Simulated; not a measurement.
# I6O2, PBE: a self-consistent calculation at fixed positions

Program: an electronic-structure code (development build), plane waves with its own PAW datasets. The cell is a known structure type with other elements put in, at an estimated volume. It was generated, and needn't be a real material.

## Input

Lengths are in Å, energies in eV and positions fractional. Keys for the starting density, mixing and convergence are left out.

```yaml
crystal:
  lattice:
    - [6.965051, 0.0, 0.0]
    - [-3.482526, 6.031913, 0.0]
    - [-3.482526, 2.010638, 7.196751]
  atoms:
    - { symbol: I, position: [0.75836, 0.90844, 0.2579] }
    - { symbol: I, position: [0.09156, 0.59202, 0.2579] }
    - { symbol: I, position: [0.40798, 0.24164, 0.2579] }
    - { symbol: I, position: [0.24164, 0.09156, 0.7421] }
    - { symbol: I, position: [0.90844, 0.40798, 0.7421] }
    - { symbol: I, position: [0.59202, 0.75836, 0.7421] }
    - { symbol: O, position: [0.05269, 0.94731, 0.15797] }
    - { symbol: O, position: [0.94731, 0.05269, 0.84203] }
kpoints:
  mp_grid: { grid: [3, 3, 3], shift: [0.0, 0.0, 0.5] }
magnetization:
  spin_polarized: false
scf:
  occupations: { method: gaussian, width: 0.0595 }
  lower_state_search: "off"
hamiltonian:
  pseudopotentials: { kind: paw }
  xc: pbe
basis:
  ecutwfc: 420
```

## Result

- Free energy: -46203.7650 eV per cell, -5775.4706 eV per atom (its zero depends on the PAW datasets)
- Energy extrapolated to zero smearing: -46203.7644 eV per cell
- Valence electrons: 114
- k-points at the start of the run: 14
- Spin: not polarised

Electrons near each atom are the smooth valence density's integral over a sphere (radii in Å: I 1.40, O 0.95). The spheres may overlap, only waves up to 11 Å⁻¹ are summed, and the values aren't ionic charges.

| Atom | Electrons |
|---|---|
| I 1 | 14.88 |
| I 2 | 14.88 |
| I 3 | 14.88 |
| I 4 | 14.88 |
| I 5 | 14.88 |
| I 6 | 14.88 |
| O 7 | 5.30 |
| O 8 | 5.30 |

Long-wave Fourier components of the smooth valence density, as its integral over the cell times exp(-iG·r), in electrons:

| h k l | d, Å | Re | Im |
|---|---|---|---|
| 0 0 1 | 7.197 | 1.69 | 0.00 |
| 0 1 0 | 5.809 | 11.8 | 0.00 |
| 1 -1 -1 | 5.809 | 11.8 | 0.00 |
| 1 0 0 | 5.809 | 11.8 | 0.00 |
| 0 1 1 | 5.266 | 10.9 | 0.00 |
| 1 -1 0 | 5.266 | 10.9 | 0.00 |
| 1 0 -1 | 5.266 | 10.9 | 0.00 |
| 0 1 -1 | 4.022 | 0.02 | 0.00 |
| 1 -1 -2 | 4.022 | 0.03 | 0.00 |
| 1 0 1 | 4.022 | 0.02 | 0.00 |
| 0 0 2 | 3.598 | -72.1 | 0.00 |
| 0 1 2 | 3.511 | -2.18 | 0.00 |
| 1 0 -2 | 3.511 | -2.18 | 0.00 |
| 1 -1 1 | 3.511 | -2.19 | 0.00 |

This state isn't known to be the ground state.
